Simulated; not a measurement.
# Tl2Sc6B2, PBE: a self-consistent calculation at fixed positions

Program: an electronic-structure code (development build), plane waves with its own PAW datasets. The cell is a slab in vacuum. It was generated, and needn't be a real material.

## Input

Lengths are in Å, energies in eV and positions fractional. Keys for the starting density, mixing and convergence are left out.

```yaml
crystal:
  lattice:
    - [4.251093, 0.0, 0.0]
    - [-0.009799, 4.51336, 0.0]
    - [0.0, 0.0, 20.971299]
  atoms:
    - { symbol: Tl, position: [0.975122, 0.998114, 0.150655] }
    - { symbol: Tl, position: [0.92509, 0.032149, 0.363529] }
    - { symbol: Sc, position: [0.454503, 0.545498, 0.154158] }
    - { symbol: Sc, position: [0.393927, 0.54648, 0.359008] }
    - { symbol: Sc, position: [0.987654, 0.494536, 0.05427] }
    - { symbol: Sc, position: [0.929516, 0.519531, 0.258029] }
    - { symbol: Sc, position: [0.490211, 0.97805, 0.042642] }
    - { symbol: Sc, position: [0.467117, 0.035116, 0.259072] }
    - { symbol: B, position: [0.470246, 0.498663, 0.050071] }
    - { symbol: B, position: [0.426965, 0.479659, 0.253527] }
kpoints:
  mp_grid: { grid: [4, 4, 1], shift: [0.0, 0.0, 0.0] }
magnetization:
  spin_polarized: false
scf:
  occupations: { method: fermi_dirac }
  lower_state_search: "off"
hamiltonian:
  pseudopotentials: { kind: paw }
  xc: pbe
basis:
  ecutwfc: 420
```

## Result

- Free energy: -36012.7791 eV per cell, -3601.2779 eV per atom (its zero depends on the PAW datasets)
- Energy extrapolated to zero smearing: -36012.6361 eV per cell
- Valence electrons: 98
- k-points at the start of the run: 10
- Spin: not polarised

Electrons near each atom are the smooth valence density's integral over a sphere (radii in Å: Tl 1.40, Sc 1.40, B 1.15). The spheres may overlap, only waves up to 11 Å⁻¹ are summed, and the values aren't ionic charges.

| Atom | Electrons |
|---|---|
| Tl 1 | 11.56 |
| Tl 2 | 11.44 |
| Sc 3 | 9.97 |
| Sc 4 | 9.61 |
| Sc 5 | 9.94 |
| Sc 6 | 9.99 |
| Sc 7 | 9.71 |
| Sc 8 | 9.92 |
| B 9 | 3.10 |
| B 10 | 3.34 |

Long-wave Fourier components of the smooth valence density, as its integral over the cell times exp(-iG·r), in electrons:

| h k l | d, Å | Re | Im |
|---|---|---|---|
| 0 0 1 | 20.971 | 20.7 | -69.5 |
| 0 0 2 | 10.486 | -15.8 | -10.3 |
| 0 0 3 | 6.990 | 14.4 | -11.9 |
| 0 0 4 | 5.243 | -6.46 | -17.3 |
| 0 1 0 | 4.513 | -1.83 | 2.57 |
| 0 1 1 | 4.412 | -0.94 | 3.60 |
| 0 1 -1 | 4.412 | -3.84 | 0.51 |
| 1 0 0 | 4.251 | -1.47 | -1.08 |
| 0 0 5 | 4.194 | 3.16 | -2.40 |
| 1 0 1 | 4.166 | -3.35 | -0.17 |
| 1 0 -1 | 4.166 | -2.12 | -0.84 |
| 0 1 2 | 4.146 | 3.54 | 2.92 |
| 0 1 -2 | 4.146 | -1.11 | -1.43 |
| 1 0 2 | 3.940 | -0.15 | 0.35 |

This state isn't known to be the ground state.
